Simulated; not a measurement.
# Bi2Se2, LDA with spin-orbit coupling: a self-consistent calculation at fixed positions

Program: an electronic-structure code (development build), plane waves with its own PAW datasets. The cell is a known structure type with other elements put in, at an estimated volume. It was generated, and needn't be a real material.

## Input

Lengths are in Å, energies in eV and positions fractional. Keys for the starting density, mixing and convergence are left out.

```yaml
crystal:
  lattice:
    - [0.0, 4.604656, 0.0]
    - [4.604656, 0.0, 0.0]
    - [2.302328, 2.302328, -5.609289]
  atoms:
    - { symbol: Bi, position: [0.116, 0.116, 0.768] }
    - { symbol: Bi, position: [0.884, 0.884, 0.232] }
    - { symbol: Se, position: [0.347, 0.347, 0.306] }
    - { symbol: Se, position: [0.653, 0.653, 0.694] }
kpoints:
  mp_grid: { grid: [4, 4, 3], shift: [0.5, 0.5, 0.0] }
magnetization:
  noncollinear: true
  spin_orbit: true
scf:
  occupations: { method: fermi_dirac }
hamiltonian:
  pseudopotentials: { kind: paw_fr }
  xc: lda
basis:
  ecutwfc: 420
```

## Result

- Free energy: -35017.2163 eV per cell, -8754.3041 eV per atom (its zero depends on the PAW datasets)
- Energy extrapolated to zero smearing: -35017.1713 eV per cell
- Valence electrons: 62
- k-points at the start of the run: 16
- Spin: spinor wavefunctions, with every site's spin moment under 0.01 μB

Electrons near each atom are the smooth valence density's integral over a sphere (radii in Å: Bi 1.40, Se 1.40). The spheres may overlap, only waves up to 11 Å⁻¹ are summed, and the values aren't ionic charges.

| Atom | Electrons |
|---|---|
| Bi 1 | 12.93 |
| Bi 2 | 12.93 |
| Se 3 | 14.85 |
| Se 4 | 14.85 |

Long-wave Fourier components of the smooth valence density, as its integral over the cell times exp(-iG·r), in electrons:

| h k l | d, Å | Re | Im |
|---|---|---|---|
| 0 0 1 | 5.609 | -7.00 | 0.00 |
| 0 1 0 | 4.260 | 0.84 | 0.00 |
| 0 1 1 | 4.260 | 0.84 | 0.00 |
| 1 0 0 | 4.260 | 0.84 | 0.00 |
| 1 0 1 | 4.260 | 0.84 | 0.00 |
| 1 1 1 | 3.256 | 40.0 | 0.00 |
| 1 -1 0 | 3.256 | 40.0 | 0.00 |
| 0 1 2 | 2.903 | 11.9 | 0.00 |
| 0 1 -1 | 2.903 | 11.8 | 0.00 |
| 1 0 2 | 2.903 | 11.9 | 0.00 |
| 1 0 -1 | 2.903 | 11.8 | 0.00 |
| 1 1 0 | 2.816 | -5.49 | 0.00 |
| 1 1 2 | 2.816 | -5.49 | 0.00 |
| 1 -1 1 | 2.816 | -5.49 | 0.00 |

This state isn't known to be the ground state.
